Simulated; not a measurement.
# C3Mo2Dy2, PBE: a self-consistent calculation at fixed positions

Program: an electronic-structure code (development build), plane waves with its own PAW datasets. The cell is a known structure type with other elements put in, at an estimated volume. It was generated, and needn't be a real material.

## Input

Lengths are in Å, energies in eV and positions fractional. Keys for the starting density, mixing and convergence are left out.

```yaml
crystal:
  lattice:
    - [0.0, 3.31720513, 0.0]
    - [5.80258596, -1.65860257, 0.0]
    - [2.082397, 0.0, -5.25872322]
  atoms:
    - { symbol: C, position: [0.7501, 0.5002, 0.7278] }
    - { symbol: C, position: [0.2499, 0.4998, 0.2722] }
    - { symbol: C, position: [0.0, 0.0, 0.0] }
    - { symbol: Mo, position: [0.1511, 0.3022, 0.6689] }
    - { symbol: Mo, position: [0.8489, 0.6978, 0.3311] }
    - { symbol: Dy, position: [0.3902, 0.7804, 0.8301] }
    - { symbol: Dy, position: [0.6098, 0.2196, 0.1699] }
kpoints:
  mp_grid: { grid: [6, 4, 4], shift: [0.5, 0.5, 0.5] }
magnetization:
  spin_polarized: true
scf:
  occupations: { method: cold, width: 0.0261 }
hamiltonian:
  pseudopotentials: { kind: paw }
  xc: pbe
basis:
  ecutwfc: 420
```

## Result

- Free energy: -31877.4246 eV per cell, -4553.9178 eV per atom (its zero depends on the PAW datasets)
- Energy extrapolated to zero smearing: -31877.4246 eV per cell
- Valence electrons: 80
- k-points at the start of the run: 48
- Spin: collinear
- Total spin moment of the cell: about 9.8 μB

Electrons near each atom are the smooth valence density's integral over a sphere (radii in Å: C 1.06, Mo 1.40, Dy 1.40). The spheres may overlap, only waves up to 11 Å⁻¹ are summed, and the values aren't ionic charges. The spin moments are the program's own, from other spheres that don't overlap.

| Atom | Electrons | Spin moment, μB |
|---|---|---|
| C 1 | 3.93 | -0.01 |
| C 2 | 3.93 | -0.01 |
| C 3 | 3.93 | -0.01 |
| Mo 4 | 13.06 | -0.01 |
| Mo 5 | 13.06 | -0.01 |
| Dy 6 | 17.99 | 4.80 |
| Dy 7 | 17.99 | 4.80 |

Long-wave Fourier components of the smooth valence density, as its integral over the cell times exp(-iG·r), in electrons:

| h k l | d, Å | Re | Im |
|---|---|---|---|
| 0 1 0 | 5.395 | -4.38 | 0.00 |
| 0 0 1 | 5.259 | 7.67 | 0.00 |
| 0 1 1 | 4.737 | 0.59 | 0.00 |
| 0 1 -1 | 3.220 | 17.3 | 0.00 |
| 1 0 0 | 3.171 | -8.07 | 0.00 |
| 1 -1 0 | 3.171 | -8.07 | 0.00 |
| 0 2 1 | 2.867 | -19.3 | 0.00 |
| 1 0 1 | 2.855 | 8.46 | 0.00 |
| 1 -1 -1 | 2.855 | 8.46 | 0.00 |
| 0 1 2 | 2.805 | -24.7 | 0.00 |
| 0 2 0 | 2.697 | -25.9 | 0.00 |
| 0 0 2 | 2.629 | -20.8 | 0.00 |
| 1 0 -1 | 2.594 | -27.8 | 0.00 |
| 1 -1 1 | 2.594 | -27.8 | 0.00 |

This state isn't known to be the ground state. An open f shell has many self-consistent states, and a run often ends in a higher one.
